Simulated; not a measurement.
# PCuHf, r2SCAN: a self-consistent calculation at fixed positions

Program: an electronic-structure code (development build), plane waves with its own PAW datasets. The cell is disordered. It was generated, and needn't be a real material.

## Input

Lengths are in Å, energies in eV and positions fractional. Keys for the starting density, mixing and convergence are left out.

```yaml
crystal:
  lattice:
    - [4.296071, -0.272712, 0.281196]
    - [-0.338057, 4.495502, -0.52013]
    - [-0.080408, -0.333178, 4.613156]
  atoms:
    - { symbol: P, position: [0.131869, 0.5651, 0.660982] }
    - { symbol: Cu, position: [0.78483, 0.018506, 0.686958] }
    - { symbol: Hf, position: [0.579796, 0.545929, 0.136201] }
kpoints:
  mp_grid: { grid: [4, 4, 4], shift: [0.5, 0.0, 0.5] }
magnetization:
  spin_polarized: false
scf:
  occupations: { method: fermi_dirac, width: 0.1443 }
  lower_state_search: "off"
hamiltonian:
  pseudopotentials: { kind: paw }
  xc: r2scan
basis:
  ecutwfc: 500
```

## Result

- Free energy: -23120.9027 eV per cell, -7706.9676 eV per atom (its zero depends on the PAW datasets)
- Energy extrapolated to zero smearing: -23120.8250 eV per cell
- Valence electrons: 50
- k-points at the start of the run: 32
- Spin: not polarised

Electrons near each atom are the smooth valence density's integral over a sphere (radii in Å: P 1.39, Cu 1.40, Hf 1.40). The spheres may overlap, only waves up to 11 Å⁻¹ are summed, and the values aren't ionic charges.

| Atom | Electrons |
|---|---|
| P 1 | 4.17 |
| Cu 2 | 18.12 |
| Hf 3 | 23.43 |

Long-wave Fourier components of the smooth valence density, as its integral over the cell times exp(-iG·r), in electrons:

| h k l | d, Å | Re | Im |
|---|---|---|---|
| 0 0 1 | 4.545 | 5.69 | 2.29 |
| 0 1 0 | 4.418 | -6.26 | 5.24 |
| 1 0 0 | 4.267 | -12.5 | 23.7 |
| 0 1 -1 | 3.496 | -21.5 | -22.2 |
| 1 -1 0 | 3.304 | 17.4 | 12.2 |
| 1 0 1 | 3.153 | -17.9 | 16.6 |
| 1 0 -1 | 3.071 | -6.18 | -14.8 |
| 0 1 1 | 2.918 | -10.6 | 27.5 |
| 1 -1 1 | 2.893 | -5.36 | -20.5 |
| 1 1 0 | 2.878 | 16.0 | 3.08 |
| 1 1 -1 | 2.548 | 26.4 | -8.14 |
| 1 -1 -1 | 2.496 | 24.4 | 3.25 |
| 1 1 1 | 2.330 | -14.1 | -15.5 |
| 0 0 2 | 2.272 | -10.9 | -23.1 |

This state isn't known to be the ground state.
